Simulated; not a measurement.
# F12CrHgLiRh, a composed functional +U: a self-consistent calculation at fixed positions

Program: an electronic-structure code (development build), plane waves with its own PAW datasets. The cell is a stack of two films. It was generated, and needn't be a real material.

## Input

Lengths are in Å, energies in eV and positions fractional. Keys for the starting density, mixing and convergence are left out.

```yaml
crystal:
  lattice:
    - [5.283259, 0.045062, -0.0754]
    - [-2.509822, -4.571112, 0.092613]
    - [-0.129885, -0.116774, 8.758765]
  atoms:
    - { symbol: F, position: [0.662293, 0.372014, 0.346177] }
    - { symbol: F, position: [0.996262, 0.071413, 0.352156] }
    - { symbol: F, position: [0.365237, 0.769452, 0.350913] }
    - { symbol: F, position: [0.352243, 0.092001, 0.046446] }
    - { symbol: F, position: [0.050138, 0.420573, 0.042016] }
    - { symbol: F, position: [0.65561, 0.701556, 0.067675] }
    - { symbol: Cr, position: [0.669429, 0.052271, 0.470052], spin: 3.0 }
    - { symbol: Hg, position: [0.032176, 0.742274, 0.195993] }
    - { symbol: Li, position: [0.353654, 0.556056, 0.552131] }
    - { symbol: Rh, position: [0.705445, 0.237778, 0.773016], spin: 1.0 }
    - { symbol: F, position: [0.410222, 0.182355, 0.891144] }
    - { symbol: F, position: [0.5915, 0.34254, 0.605786] }
    - { symbol: F, position: [0.518941, 0.821754, 0.72405] }
    - { symbol: F, position: [0.002429, 0.246201, 0.678278] }
    - { symbol: F, position: [0.849194, 0.142602, 0.961657] }
    - { symbol: F, position: [0.95957, 0.669963, 0.839834] }
kpoints:
  mp_grid: { grid: [4, 4, 2], shift: [0.5, 0.0, 0.5] }
magnetization:
  spin_polarized: true
scf:
  occupations: { method: cold, width: 0.142 }
hamiltonian:
  pseudopotentials: { kind: paw }
  xc: { exchange: { rpw86: 0.88, b88: 0.12 }, correlation: vwn5 }
  hubbard:
    projectors: all-electron-ortho-atomic
    sites: [{ species: Cr, l: d, u_eff: 5.83 }]
basis:
  ecutwfc: 420
```

## Result

- Free energy: -33982.5677 eV per cell, -2123.9105 eV per atom (its zero depends on the PAW datasets)
- Energy extrapolated to zero smearing: -33982.5714 eV per cell
- Valence electrons: 138
- k-points at the start of the run: 16
- Spin: collinear
- Total spin moment of the cell: about 4.0 μB

Electrons near each atom are the smooth valence density's integral over a sphere (radii in Å: F 0.96, Cr 1.40, Hg 1.40, Li 1.40, Rh 1.40). The spheres may overlap, only waves up to 11 Å⁻¹ are summed, and the values aren't ionic charges. The spin moments are the program's own, from other spheres that don't overlap.

| Atom | Electrons | Spin moment, μB |
|---|---|---|
| F 1 | 6.71 | 0.00 |
| F 2 | 6.70 | 0.00 |
| F 3 | 6.77 | 0.01 |
| F 4 | 6.71 | 0.04 |
| F 5 | 6.63 | 0.04 |
| F 6 | 6.58 | -0.01 |
| Cr 7 | 13.38 | 2.92 |
| Hg 8 | 18.38 | -0.01 |
| Li 9 | 3.05 | 0.01 |
| Rh 10 | 17.77 | -0.03 |
| F 11 | 6.87 | 0.03 |
| F 12 | 6.88 | 0.00 |
| F 13 | 6.72 | 0.01 |
| F 14 | 6.83 | -0.01 |
| F 15 | 6.67 | 0.04 |
| F 16 | 6.63 | -0.01 |

Eigenvalues of the Hubbard occupation matrices (spin up; spin down):

- Cr 7 3d: 0.13 0.91 0.98 0.98 0.99; 0.04 0.05 0.05 0.09 0.10

Long-wave Fourier components of the smooth valence density, as its integral over the cell times exp(-iG·r), in electrons:

| h k l | d, Å | Re | Im |
|---|---|---|---|
| 0 0 1 | 8.754 | 6.50 | 2.01 |
| 1 0 0 | 4.609 | 1.75 | 24.5 |
| 0 1 0 | 4.548 | 11.4 | -12.3 |
| 1 -1 0 | 4.526 | -28.2 | -8.15 |
| 0 0 2 | 4.377 | -8.57 | 5.11 |
| 1 0 -1 | 4.100 | 30.0 | 7.04 |
| 1 -1 -1 | 4.084 | 14.6 | -5.18 |
| 0 1 1 | 4.079 | 23.0 | 4.87 |
| 1 0 1 | 4.057 | 0.55 | -24.4 |
| 0 1 -1 | 3.994 | -33.9 | 6.94 |
| 1 -1 1 | 3.959 | -5.80 | -25.4 |
| 1 -1 -2 | 3.208 | 8.39 | 23.4 |
| 0 1 2 | 3.195 | 16.3 | -0.52 |
| 1 0 -2 | 3.195 | -5.38 | 4.32 |

This state isn't known to be the ground state.
